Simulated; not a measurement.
# F6SbCs3, r2SCAN: a self-consistent calculation at fixed positions

Program: an electronic-structure code (development build), plane waves with its own PAW datasets. The cell is a known structure type with other elements put in, at an estimated volume. It was generated, and needn't be a real material.

## Input

Lengths are in Å, energies in eV and positions fractional. Keys for the starting density, mixing and convergence are left out.

```yaml
crystal:
  lattice:
    - [0.0, 6.869224, 0.0]
    - [6.869224, 0.0, 0.0]
    - [3.434612, 3.434612, -4.876239]
  atoms:
    - { symbol: F, position: [0.0, 0.29, 0.0] }
    - { symbol: F, position: [0.29, 0.0, 0.0] }
    - { symbol: F, position: [0.0, 0.71, 0.0] }
    - { symbol: F, position: [0.71, 0.0, 0.0] }
    - { symbol: Sb, position: [0.0, 0.0, 0.0] }
    - { symbol: F, position: [0.21, 0.21, 0.58] }
    - { symbol: F, position: [0.79, 0.79, 0.42] }
    - { symbol: Cs, position: [0.5, 0.5, 0.0] }
    - { symbol: Cs, position: [0.75, 0.25, 0.5] }
    - { symbol: Cs, position: [0.25, 0.75, 0.5] }
kpoints:
  mp_grid: { grid: [3, 3, 4], shift: [0.0, 0.0, 0.5] }
magnetization:
  spin_polarized: false
scf:
  occupations: { method: fermi_dirac }
  lower_state_search: "off"
hamiltonian:
  pseudopotentials: { kind: paw }
  xc: r2scan
basis:
  ecutwfc: 500
```

## Result

- Free energy: -28423.1946 eV per cell, -2842.3195 eV per atom (its zero depends on the PAW datasets)
- Energy extrapolated to zero smearing: -28423.1945 eV per cell
- Valence electrons: 84
- k-points at the start of the run: 12
- Spin: not polarised

Electrons near each atom are the smooth valence density's integral over a sphere (radii in Å: F 0.96, Sb 1.40, Cs 1.40). The spheres may overlap, only waves up to 11 Å⁻¹ are summed, and the values aren't ionic charges.

| Atom | Electrons |
|---|---|
| F 1 | 6.78 |
| F 2 | 6.78 |
| F 3 | 6.78 |
| F 4 | 6.78 |
| Sb 5 | 13.69 |
| F 6 | 6.76 |
| F 7 | 6.76 |
| Cs 8 | 6.68 |
| Cs 9 | 6.70 |
| Cs 10 | 6.70 |

Long-wave Fourier components of the smooth valence density, as its integral over the cell times exp(-iG·r), in electrons:

| h k l | d, Å | Re | Im |
|---|---|---|---|
| 0 1 0 | 5.616 | 19.4 | 0.00 |
| 0 1 1 | 5.616 | 19.4 | 0.00 |
| 1 0 0 | 5.616 | 19.4 | 0.00 |
| 1 0 1 | 5.616 | 19.4 | 0.00 |
| 0 0 1 | 4.876 | 20.7 | 0.00 |
| 1 1 1 | 4.857 | 12.4 | 0.00 |
| 1 -1 0 | 4.857 | 12.4 | 0.00 |
| 1 1 0 | 3.441 | 4.80 | 0.00 |
| 1 1 2 | 3.441 | 4.80 | 0.00 |
| 1 -1 1 | 3.441 | 4.80 | 0.00 |
| 1 -1 -1 | 3.441 | 4.80 | 0.00 |
| 0 2 1 | 3.435 | 34.5 | 0.00 |
| 2 0 1 | 3.435 | 34.5 | 0.00 |
| 0 1 2 | 2.938 | 6.53 | 0.00 |

This state isn't known to be the ground state.
